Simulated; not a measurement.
# VP, r2SCAN: a self-consistent calculation at fixed positions

Program: an electronic-structure code (development build), plane waves with its own PAW datasets. The cell is a known structure type with other elements put in, at an estimated volume. It was generated, and needn't be a real material.

## Input

Lengths are in Å, energies in eV and positions fractional. Keys for the starting density, mixing and convergence are left out.

```yaml
crystal:
  lattice:
    - [0.0, 2.77244477, 2.77244477]
    - [2.77244477, 0.0, 2.77244477]
    - [2.77244477, 2.77244477, 0.0]
  atoms:
    - { symbol: V, position: [0.0, 0.0, 0.0], spin: 2.0 }
    - { symbol: P, position: [0.25, 0.25, 0.25] }
kpoints:
  mp_grid: { grid: [6, 6, 6], shift: [0.0, 0.0, 0.0] }
magnetization:
  spin_polarized: true
scf:
  occupations: { method: fermi_dirac }
hamiltonian:
  pseudopotentials: { kind: paw }
  xc: r2scan
basis:
  ecutwfc: 500
```

## Result

- Free energy: -3676.8437 eV per cell, -1838.4219 eV per atom (its zero depends on the PAW datasets)
- Energy extrapolated to zero smearing: -3676.8255 eV per cell
- Valence electrons: 18
- k-points at the start of the run: 16
- Spin: collinear
- Total spin moment of the cell: about 2.0 μB

Electrons near each atom are the smooth valence density's integral over a sphere (radii in Å: V 1.40, P 1.39). The spheres may overlap, only waves up to 11 Å⁻¹ are summed, and the values aren't ionic charges. The spin moments are the program's own, from other spheres that don't overlap.

| Atom | Electrons | Spin moment, μB |
|---|---|---|
| V 1 | 12.10 | 1.85 |
| P 2 | 4.76 | -0.18 |

Long-wave Fourier components of the smooth valence density, as the integral over the cell of the density times exp(-iG·r), in electrons:

| h k l | d, Å | Re | Im |
|---|---|---|---|
| 0 0 1 | 3.201 | 8.65 | -2.13 |
| 0 1 0 | 3.201 | 8.65 | -2.13 |
| 1 0 0 | 3.201 | 8.65 | -2.13 |
| 1 1 1 | 3.201 | 8.65 | 2.13 |
| 0 1 1 | 2.772 | 6.37 | 0.00 |
| 1 0 1 | 2.772 | 6.37 | 0.00 |
| 1 1 0 | 2.772 | 6.37 | 0.00 |
| 0 1 -1 | 1.960 | 5.87 | 0.00 |
| 1 0 -1 | 1.960 | 5.87 | 0.00 |
| 1 1 2 | 1.960 | 5.87 | 0.00 |
| 1 2 1 | 1.960 | 5.87 | 0.00 |
| 1 -1 0 | 1.960 | 5.87 | 0.00 |
| 2 1 1 | 1.960 | 5.87 | 0.00 |
| 0 1 2 | 1.672 | 4.51 | -0.16 |

This state isn't known to be the ground state.
